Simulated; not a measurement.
# Ti2Fe4O8, PBE +U: a self-consistent calculation at fixed positions

Program: an electronic-structure code (development build), plane waves with its own PAW datasets. The cell matches entry 9005222 of the Crystallography Open Database, at 1.005 times its volume per atom.

## Input

Lengths are in Å, energies in eV and positions fractional. Keys for the starting density, mixing and convergence are left out.

```yaml
crystal:
  lattice:
    - [0.0, 4.27939372, 4.27939372]
    - [4.27939372, 0.0, 4.27939372]
    - [4.27939372, 4.27939372, 0.0]
  atoms:
    - { symbol: Ti, position: [0.125, 0.125, 0.125] }
    - { symbol: Ti, position: [0.875, 0.875, 0.875] }
    - { symbol: Fe, position: [0.5, 0.5, 0.5] }
    - { symbol: Fe, position: [0.0, 0.5, 0.5] }
    - { symbol: Fe, position: [0.5, 0.5, 0.0] }
    - { symbol: Fe, position: [0.5, 0.0, 0.5] }
    - { symbol: O, position: [0.2602, 0.2602, 0.2602] }
    - { symbol: O, position: [0.2806, 0.7398, 0.7398] }
    - { symbol: O, position: [0.2602, 0.2602, 0.7194] }
    - { symbol: O, position: [0.7398, 0.2806, 0.7398] }
    - { symbol: O, position: [0.7194, 0.2602, 0.2602] }
    - { symbol: O, position: [0.7398, 0.7398, 0.7398] }
    - { symbol: O, position: [0.2602, 0.7194, 0.2602] }
    - { symbol: O, position: [0.7398, 0.7398, 0.2806] }
kpoints:
  mp_grid: { grid: [4, 4, 4], shift: [0.0, 0.0, 0.0] }
magnetization:
  spin_polarized: true
scf:
  occupations: { method: tetrahedron }
hamiltonian:
  pseudopotentials: { kind: paw }
  xc: pbe
  hubbard:
    projectors: all-electron-ortho-atomic
    sites:
      - { species: Fe, l: d, u_eff: 1.2 }
      - { species: Ti, l: d, u_eff: 3.66 }
basis:
  ecutwfc: 420
```

## Result

- Free energy: -27456.6809 eV per cell, -1961.1915 eV per atom (its zero depends on the PAW datasets)
- Valence electrons: 136
- k-points at the start of the run: 36 (the crystal's symmetry wasn't imposed)
- Spin: collinear
- Total spin moment of the cell: about 16.0 μB

Electrons near each atom are the smooth valence density's integral over a sphere (radii in Å: Ti 1.40, Fe 1.40, O 0.95). The spheres may overlap, only waves up to 11 Å⁻¹ are summed, and the values aren't ionic charges. The spin moments are the program's own, from other spheres that don't overlap.

| Atom | Electrons | Spin moment, μB |
|---|---|---|
| Ti 1 | 11.19 | -0.60 |
| Ti 2 | 11.19 | -0.60 |
| Fe 3 | 15.73 | 3.64 |
| Fe 4 | 15.73 | 3.64 |
| Fe 5 | 15.74 | 3.62 |
| Fe 6 | 15.74 | 3.62 |
| O 7 | 5.75 | 0.21 |
| O 8 | 5.75 | 0.21 |
| O 9 | 5.75 | 0.21 |
| O 10 | 5.75 | 0.21 |
| O 11 | 5.75 | 0.21 |
| O 12 | 5.75 | 0.21 |
| O 13 | 5.75 | 0.21 |
| O 14 | 5.75 | 0.21 |

Long-wave Fourier components of the smooth valence density, as its integral over the cell times exp(-iG·r), in electrons:

| h k l | d, Å | Re | Im |
|---|---|---|---|
| 0 0 1 | 4.941 | -18.2 | 0.00 |
| 0 1 0 | 4.941 | -18.2 | 0.00 |
| 1 0 0 | 4.941 | -18.2 | 0.00 |
| 1 1 1 | 4.941 | 18.2 | 0.00 |
| 0 1 1 | 4.279 | 0.02 | 0.00 |
| 1 2 1 | 3.026 | -14.9 | 0.00 |
| 2 1 1 | 3.026 | -15.1 | 0.00 |
| 0 1 -1 | 3.026 | 15.0 | 0.00 |
| 1 0 -1 | 3.026 | 14.9 | 0.00 |
| 1 1 2 | 3.026 | -15.1 | 0.00 |
| 1 -1 0 | 3.026 | 15.1 | 0.00 |
| 0 1 2 | 2.581 | -28.6 | 0.00 |
| 0 2 1 | 2.581 | -28.6 | 0.00 |
| 1 0 2 | 2.581 | -28.8 | 0.00 |

This state isn't known to be the ground state.
